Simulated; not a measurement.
# Pb4Te2O10, PBE: a self-consistent calculation at fixed positions

Program: an electronic-structure code (development build), plane waves with its own PAW datasets. The cell is strained, with displaced atoms. It was generated, and needn't be a real material.

## Input

Lengths are in Å, energies in eV and positions fractional. Keys for the starting density, mixing and convergence are left out.

```yaml
crystal:
  lattice:
    - [0.073294, 5.882486, -0.004876]
    - [6.458941, -2.857232, 0.056424]
    - [-2.361545, 2.916225, -6.259741]
  atoms:
    - { symbol: Pb, position: [0.331481, 0.415319, 0.801106] }
    - { symbol: Pb, position: [0.283534, 0.902182, 0.325952] }
    - { symbol: Pb, position: [0.621337, 0.031083, 0.790203] }
    - { symbol: Pb, position: [0.591514, 0.523297, 0.300656] }
    - { symbol: Te, position: [0.960621, 0.712214, 0.819116] }
    - { symbol: Te, position: [0.967434, 0.22481, 0.322382] }
    - { symbol: O, position: [0.696223, 0.495347, 0.945204] }
    - { symbol: O, position: [0.878803, 0.017146, 0.46667] }
    - { symbol: O, position: [0.24741, 0.913404, 0.689636] }
    - { symbol: O, position: [0.99089, 0.408724, 0.18915] }
    - { symbol: O, position: [0.093918, 0.478425, 0.564877] }
    - { symbol: O, position: [0.830939, 0.978109, 0.059817] }
    - { symbol: O, position: [0.588493, 0.228425, 0.428891] }
    - { symbol: O, position: [0.219739, 0.719187, 0.922277] }
    - { symbol: O, position: [0.285559, 0.199546, 0.182258] }
    - { symbol: O, position: [0.734772, 0.707668, 0.672405] }
kpoints:
  mp_grid: { grid: [4, 3, 3], shift: [0.0, 0.0, 0.0] }
magnetization:
  spin_polarized: false
scf:
  occupations: { method: fermi_dirac }
  lower_state_search: "off"
hamiltonian:
  pseudopotentials: { kind: paw }
  xc: pbe
basis:
  ecutwfc: 420
```

## Result

- Free energy: -67251.0996 eV per cell, -4203.1937 eV per atom (its zero depends on the PAW datasets)
- Energy extrapolated to zero smearing: -67251.0996 eV per cell
- Valence electrons: 148
- k-points at the start of the run: 19
- Spin: not polarised

Electrons near each atom are the smooth valence density's integral over a sphere (radii in Å: Pb 1.40, Te 1.40, O 0.95). The spheres may overlap, only waves up to 11 Å⁻¹ are summed, and the values aren't ionic charges.

| Atom | Electrons |
|---|---|
| Pb 1 | 11.91 |
| Pb 2 | 11.83 |
| Pb 3 | 11.96 |
| Pb 4 | 11.87 |
| Te 5 | 14.93 |
| Te 6 | 15.21 |
| O 7 | 5.66 |
| O 8 | 5.68 |
| O 9 | 5.68 |
| O 10 | 5.69 |
| O 11 | 5.79 |
| O 12 | 5.66 |
| O 13 | 5.65 |
| O 14 | 5.74 |
| O 15 | 5.82 |
| O 16 | 5.66 |

Long-wave Fourier components of the smooth valence density, as the integral over the cell of the density times exp(-iG·r), in electrons:

| h k l | d, Å | Re | Im |
|---|---|---|---|
| 0 0 1 | 6.237 | -3.14 | 2.03 |
| 0 1 0 | 6.045 | -1.61 | -0.86 |
| 0 1 -1 | 5.449 | 20.3 | 12.6 |
| 1 0 0 | 5.220 | 9.76 | 2.15 |
| 1 -1 1 | 5.132 | 10.8 | -8.53 |
| 1 0 1 | 4.648 | -1.37 | -3.95 |
| 1 -1 0 | 4.575 | -0.49 | -3.55 |
| 0 1 1 | 3.715 | -30.7 | 5.95 |
| 1 0 -1 | 3.569 | 0.41 | 4.07 |
| 1 -1 2 | 3.545 | 3.70 | -0.96 |
| 1 1 0 | 3.527 | 2.30 | 3.72 |
| 1 -2 1 | 3.443 | 1.44 | 4.46 |
| 0 1 -2 | 3.308 | 2.74 | 1.92 |
| 0 2 -1 | 3.221 | -1.39 | -3.35 |

This state isn't known to be the ground state.
